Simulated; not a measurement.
# Ni4Er2, r2SCAN: a self-consistent calculation at fixed positions

Program: an electronic-structure code (development build), plane waves with its own PAW datasets. The cell is a known structure type with other elements put in, then strained and with its atoms displaced. It was generated, and needn't be a real material.

## Input

Lengths are in Å, energies in eV and positions fractional. Keys for the starting density, mixing and convergence are left out.

```yaml
crystal:
  lattice:
    - [5.044967, 0.066942, 0.07846]
    - [-2.46451, 4.426919, -0.102502]
    - [0.025681, -3.033492, 4.09632]
  atoms:
    - { symbol: Ni, position: [0.429974, 0.959743, 0.003722] }
    - { symbol: Ni, position: [0.026792, 0.520827, 0.980413] }
    - { symbol: Ni, position: [0.516511, 0.567101, 0.088883] }
    - { symbol: Ni, position: [0.507573, 0.089086, 0.538827] }
    - { symbol: Er, position: [0.124514, 0.321938, 0.434347] }
    - { symbol: Er, position: [0.897359, 0.829911, 0.731873] }
kpoints:
  mp_grid: { grid: [4, 5, 5], shift: [0.0, 0.5, 0.5] }
magnetization:
  spin_polarized: false
scf:
  occupations: { method: fermi_dirac }
  lower_state_search: standard
hamiltonian:
  pseudopotentials: { kind: paw }
  xc: r2scan
basis:
  ecutwfc: 500
```

## Result

- Free energy: -47575.0842 eV per cell, -7929.1807 eV per atom (its zero depends on the PAW datasets)
- Energy extrapolated to zero smearing: -47574.6787 eV per cell
- Valence electrons: 116
- k-points at the start of the run: 51
- Spin: not polarised

Electrons near each atom are the smooth valence density's integral over a sphere (radii in Å: Ni 1.38, Er 1.40). The spheres may overlap, only waves up to 11 Å⁻¹ are summed, and the values aren't ionic charges.

| Atom | Electrons |
|---|---|
| Ni 1 | 18.00 |
| Ni 2 | 18.02 |
| Ni 3 | 17.75 |
| Ni 4 | 17.74 |
| Er 5 | 20.26 |
| Er 6 | 20.22 |

Long-wave Fourier components of the smooth valence density, as its integral over the cell times exp(-iG·r), in electrons:

| h k l | d, Å | Re | Im |
|---|---|---|---|
| 0 1 -1 | 4.226 | -2.82 | 12.1 |
| 1 0 0 | 4.189 | -3.50 | -8.68 |
| 0 0 1 | 4.051 | 11.1 | 7.28 |
| 1 -1 0 | 4.033 | -8.11 | 4.13 |
| 1 -1 1 | 3.603 | 5.58 | -4.05 |
| 1 0 -1 | 3.562 | 4.38 | -13.3 |
| 0 1 0 | 3.545 | -0.60 | 3.42 |
| 1 1 -1 | 2.591 | 29.5 | -7.80 |
| 0 1 -2 | 2.546 | -17.7 | -14.0 |
| 1 -2 1 | 2.530 | 19.6 | 19.7 |
| 1 0 1 | 2.523 | -17.5 | 12.4 |
| 2 -1 0 | 2.521 | 20.8 | 21.2 |
| 1 -1 -1 | 2.441 | -22.0 | -2.75 |
| 1 1 -2 | 2.192 | -30.7 | -0.09 |

This state isn't known to be the ground state.
